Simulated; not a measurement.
# KSbF6, r2SCAN: a self-consistent calculation at fixed positions

Program: an electronic-structure code (development build), plane waves with its own PAW datasets. The cell is a known structure type with other elements put in, then strained and with its atoms displaced. It was generated, and needn't be a real material.

## Input

Lengths are in Å, energies in eV and positions fractional. Keys for the starting density, mixing and convergence are left out.

```yaml
crystal:
  lattice:
    - [3.637663, 2.21693, 2.612885]
    - [-3.711762, 2.279443, 2.667432]
    - [0.017088, -4.428375, 2.583816]
  atoms:
    - { symbol: K, position: [0.488779, 0.470082, 0.498017] }
    - { symbol: Sb, position: [0.010326, 0.997324, 0.989929] }
    - { symbol: F, position: [0.228842, 0.313757, 0.912866] }
    - { symbol: F, position: [0.939254, 0.214857, 0.300271] }
    - { symbol: F, position: [0.273669, 0.924049, 0.157067] }
    - { symbol: F, position: [0.817172, 0.726235, 0.079352] }
    - { symbol: F, position: [0.048444, 0.815776, 0.730502] }
    - { symbol: F, position: [0.669876, 0.068173, 0.811867] }
kpoints:
  mp_grid: { grid: [4, 4, 4], shift: [0.5, 0.5, 0.0] }
magnetization:
  spin_polarized: false
scf:
  occupations: { method: fermi_dirac }
  lower_state_search: "off"
hamiltonian:
  pseudopotentials: { kind: paw }
  xc: r2scan
basis:
  ecutwfc: 500
```

## Result

- Free energy: -12899.4677 eV per cell, -1612.4335 eV per atom (its zero depends on the PAW datasets)
- Energy extrapolated to zero smearing: -12899.4677 eV per cell
- Valence electrons: 66
- k-points at the start of the run: 32
- Spin: not polarised

Electrons near each atom are the smooth valence density's integral over a sphere (radii in Å: K 1.40, Sb 1.40, F 0.96). The spheres may overlap, only waves up to 11 Å⁻¹ are summed, and the values aren't ionic charges.

| Atom | Electrons |
|---|---|
| K 1 | 7.78 |
| Sb 2 | 16.94 |
| F 3 | 6.74 |
| F 4 | 6.78 |
| F 5 | 7.08 |
| F 6 | 6.87 |
| F 7 | 7.10 |
| F 8 | 6.78 |

Long-wave Fourier components of the smooth valence density, as the integral over the cell of the density times exp(-iG·r), in electrons:

| h k l | d, Å | Re | Im |
|---|---|---|---|
| 0 1 0 | 5.054 | 17.0 | -0.87 |
| 0 0 1 | 5.047 | 19.2 | 1.77 |
| 1 0 0 | 4.949 | 16.2 | -1.93 |
| 0 1 -1 | 3.834 | 18.3 | 1.86 |
| 1 0 -1 | 3.779 | 14.9 | -0.58 |
| 1 -1 0 | 3.674 | 17.3 | -2.96 |
| 1 1 0 | 3.413 | 12.1 | 4.04 |
| 0 1 1 | 3.356 | 15.6 | 4.95 |
| 1 0 1 | 3.331 | 13.5 | -3.78 |
| 1 1 -1 | 3.091 | 12.0 | 1.96 |
| 1 -1 1 | 2.975 | 9.42 | -1.84 |
| 1 -1 -1 | 2.966 | 7.45 | -3.36 |
| 1 1 1 | 2.621 | -22.1 | 0.05 |
| 0 2 0 | 2.527 | 1.60 | 5.81 |

This state isn't known to be the ground state.
